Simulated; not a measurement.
# Lu4Bi2Ag2Zr2, a composed functional: a self-consistent calculation at fixed positions

Program: an electronic-structure code (development build), plane waves with its own PAW datasets. The cell is a known structure type with other elements put in, at an estimated volume. It was generated, and needn't be a real material.

## Input

Lengths are in Å, energies in eV and positions fractional. Keys for the starting density, mixing and convergence are left out.

```yaml
crystal:
  lattice:
    - [3.903159, 0.0, 0.0]
    - [1.951579, -6.738871, 0.0]
    - [0.0, 0.0, -8.67325]
  atoms:
    - { symbol: Lu, position: [0.34378, 0.31244, 0.43785] }
    - { symbol: Lu, position: [0.65622, 0.68756, 0.93785] }
    - { symbol: Lu, position: [0.65622, 0.68756, 0.56215] }
    - { symbol: Lu, position: [0.34378, 0.31244, 0.06215] }
    - { symbol: Bi, position: [0.29152, 0.41696, 0.75] }
    - { symbol: Bi, position: [0.70848, 0.58304, 0.25] }
    - { symbol: Ag, position: [0.0, 0.0, 0.5] }
    - { symbol: Ag, position: [0.0, 0.0, 0.0] }
    - { symbol: Zr, position: [0.91903, 0.16194, 0.75] }
    - { symbol: Zr, position: [0.08097, 0.83806, 0.25] }
kpoints:
  mp_grid: { grid: [3, 2, 1], shift: [0, 0, 0] }
magnetization:
  spin_polarized: false
scf:
  occupations: { method: fermi_dirac }
hamiltonian:
  pseudopotentials: { kind: paw }
  xc:
    exchange: pbe
    correlation: pbe
    exx: { coeff: 0.324, omega: 0.187 }
basis:
  ecutwfc: 420
```

## Result

The hybrid ran on the mesh above. Its free energy and density were then corrected to a 5×3×2 mesh, by adding the change that a PBE run showed between the two meshes.

- Free energy: -107290.4732 eV per cell, -10729.0473 eV per atom (its zero depends on the PAW datasets)
- Valence electrons: 192
- k-points at the start of the run: 4
- Spin: not polarised

Electrons near each atom are the smooth valence density's integral over a sphere (radii in Å: Lu 1.40, Bi 1.40, Ag 1.40, Zr 1.40). The spheres may overlap, only waves up to 11 Å⁻¹ are summed, and the values aren't ionic charges.

| Atom | Electrons |
|---|---|
| Lu 1 | 22.94 |
| Lu 2 | 22.94 |
| Lu 3 | 22.94 |
| Lu 4 | 22.94 |
| Bi 5 | 13.48 |
| Bi 6 | 13.48 |
| Ag 7 | 18.55 |
| Ag 8 | 18.55 |
| Zr 9 | 10.39 |
| Zr 10 | 10.39 |

Long-wave Fourier components of the smooth valence density, as its integral over the cell times exp(-iG·r), in electrons:

| h k l | d, Å | Re | Im |
|---|---|---|---|
| 0 1 0 | 6.739 | -11.8 | 0.00 |
| 0 1 1 | 5.321 | -2.60 | 0.00 |
| 0 1 -1 | 5.321 | 2.60 | 0.00 |
| 0 0 2 | 4.337 | 51.0 | 0.00 |
| 1 0 0 | 3.749 | -5.73 | 0.00 |
| 1 1 0 | 3.749 | -5.73 | 0.00 |
| 0 1 2 | 3.647 | 16.8 | 0.00 |
| 0 1 -2 | 3.647 | 16.8 | 0.00 |
| 1 0 1 | 3.441 | -12.4 | 0.00 |
| 1 0 -1 | 3.441 | 12.4 | 0.00 |
| 1 1 1 | 3.441 | 12.4 | 0.00 |
| 1 1 -1 | 3.441 | -12.4 | 0.00 |
| 0 2 0 | 3.369 | -21.6 | 0.00 |
| 0 2 1 | 3.141 | 15.4 | 0.00 |

This state isn't known to be the ground state.
